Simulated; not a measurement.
# O5NdBaCo2, PBE: a self-consistent calculation at fixed positions

Program: an electronic-structure code (development build), plane waves with its own PAW datasets. The cell is strained, with displaced atoms. It was generated, and needn't be a real material.

## Input

Lengths are in Å, energies in eV and positions fractional. Keys for the starting density, mixing and convergence are left out.

```yaml
crystal:
  lattice:
    - [3.872898, 0.078444, 0.011458]
    - [0.07784, 4.011104, 0.071729]
    - [0.02179, 0.137473, 7.48095]
  atoms:
    - { symbol: O, position: [0.994459, 0.032333, 0.504695] }
    - { symbol: O, position: [0.507613, 0.997838, 0.205944] }
    - { symbol: O, position: [0.495342, 0.002699, 0.802807] }
    - { symbol: O, position: [0.023321, 0.463439, 0.222957] }
    - { symbol: O, position: [0.018632, 0.50105, 0.789927] }
    - { symbol: Nd, position: [0.521612, 0.493167, 0.991337] }
    - { symbol: Ba, position: [0.515244, 0.484637, 0.475262] }
    - { symbol: Co, position: [0.981594, 0.028278, 0.25081] }
    - { symbol: Co, position: [0.002235, 0.963491, 0.752419] }
kpoints:
  mp_grid: { grid: [5, 5, 3], shift: [0.5, 0.5, 0.5] }
magnetization:
  spin_polarized: false
scf:
  occupations: { method: fermi_dirac }
  lower_state_search: "off"
hamiltonian:
  pseudopotentials: { kind: paw }
  xc: pbe
basis:
  ecutwfc: 420
```

## Result

- Free energy: -26373.1380 eV per cell, -2930.3487 eV per atom (its zero depends on the PAW datasets)
- Energy extrapolated to zero smearing: -26372.7966 eV per cell
- Valence electrons: 88
- k-points at the start of the run: 38
- Spin: not polarised

Electrons near each atom are the smooth valence density's integral over a sphere (radii in Å: O 0.95, Nd 1.40, Ba 1.40, Co 1.39). The spheres may overlap, only waves up to 11 Å⁻¹ are summed, and the values aren't ionic charges.

| Atom | Electrons |
|---|---|
| O 1 | 5.68 |
| O 2 | 5.65 |
| O 3 | 5.64 |
| O 4 | 5.68 |
| O 5 | 5.64 |
| Nd 6 | 11.48 |
| Ba 7 | 7.44 |
| Co 8 | 17.52 |
| Co 9 | 17.27 |

Long-wave Fourier components of the smooth valence density, as the integral over the cell of the density times exp(-iG·r), in electrons:

| h k l | d, Å | Re | Im |
|---|---|---|---|
| 0 0 1 | 7.477 | 4.19 | -0.64 |
| 0 1 0 | 4.007 | 18.7 | -2.38 |
| 1 0 0 | 3.871 | 19.2 | 1.99 |
| 0 0 2 | 3.739 | -26.9 | 3.86 |
| 0 1 1 | 3.586 | -13.7 | 1.12 |
| 0 1 -1 | 3.480 | -0.70 | 0.81 |
| 1 0 1 | 3.444 | -6.98 | 0.71 |
| 1 0 -1 | 3.431 | -10.8 | -0.29 |
| 1 1 0 | 2.840 | 20.2 | 0.84 |
| 0 1 2 | 2.784 | -27.6 | -2.69 |
| 1 -1 0 | 2.731 | 19.0 | 2.09 |
| 1 0 2 | 2.696 | -28.2 | -0.09 |
| 0 1 -2 | 2.686 | -26.2 | 0.44 |
| 1 0 -2 | 2.683 | -28.1 | 1.84 |

This state isn't known to be the ground state. Spin polarisation was switched off, and a magnetic state may lie much lower.
